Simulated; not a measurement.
# GdGe2Au2, a composed functional: a self-consistent calculation at fixed positions

Program: an electronic-structure code (development build), plane waves with its own PAW datasets. The cell is a known structure type with other elements put in, then strained and with its atoms displaced. It was generated, and needn't be a real material.

## Input

Lengths are in Å, energies in eV and positions fractional. Keys for the starting density, mixing and convergence are left out.

```yaml
crystal:
  lattice:
    - [-0.032499, 4.133934, -0.030957]
    - [4.159464, -0.032499, 0.018649]
    - [2.041144, 2.087798, -5.048956]
  atoms:
    - { symbol: Gd, position: [0.000244, 0.013042, 0.000818] }
    - { symbol: Ge, position: [0.376839, 0.388866, 0.22364] }
    - { symbol: Ge, position: [0.620613, 0.605583, 0.781549] }
    - { symbol: Au, position: [0.735783, 0.253636, 0.509592] }
    - { symbol: Au, position: [0.250764, 0.752774, 0.495371] }
kpoints:
  mp_grid: { grid: [5, 5, 4], shift: [0.0, 0.0, 0.0] }
magnetization:
  spin_polarized: false
scf:
  occupations: { method: tetrahedron }
  lower_state_search: "off"
hamiltonian:
  pseudopotentials: { kind: paw }
  xc:
    exchange: { pbe: { weight: 1.0, kappa: 0.522, mu: 0.1502 } }
    correlation: pbesol
basis:
  ecutwfc: 420
```

## Result

- Free energy: -43868.7713 eV per cell, -8773.7543 eV per atom (its zero depends on the PAW datasets)
- Valence electrons: 84
- k-points at the start of the run: 51
- Spin: not polarised

Electrons near each atom are the smooth valence density's integral over a sphere (radii in Å: Gd 1.40, Ge 1.40, Au 1.40). The spheres may overlap, only waves up to 11 Å⁻¹ are summed, and the values aren't ionic charges.

| Atom | Electrons |
|---|---|
| Gd 1 | 15.97 |
| Ge 2 | 13.54 |
| Ge 3 | 13.55 |
| Au 4 | 18.22 |
| Au 5 | 18.23 |

Long-wave Fourier components of the smooth valence density, as its integral over the cell times exp(-iG·r), in electrons:

| h k l | d, Å | Re | Im |
|---|---|---|---|
| 0 0 1 | 5.042 | -12.7 | 0.35 |
| 0 1 0 | 3.857 | -4.51 | -1.34 |
| 1 0 1 | 3.844 | -5.10 | 0.06 |
| 0 1 1 | 3.833 | -2.75 | -1.17 |
| 1 0 0 | 3.805 | -4.49 | -0.20 |
| 1 -1 0 | 2.955 | 6.42 | -0.79 |
| 1 1 1 | 2.909 | 6.36 | -0.89 |
| 1 0 2 | 2.627 | 17.7 | -0.28 |
| 0 1 -1 | 2.626 | 16.9 | -0.43 |
| 0 1 2 | 2.603 | 16.1 | -0.89 |
| 1 0 -1 | 2.589 | 20.7 | 0.38 |
| 1 -1 1 | 2.568 | 33.7 | 1.50 |
| 1 -1 -1 | 2.531 | 30.1 | 2.31 |
| 1 1 2 | 2.525 | 32.6 | -1.04 |

This state isn't known to be the ground state.
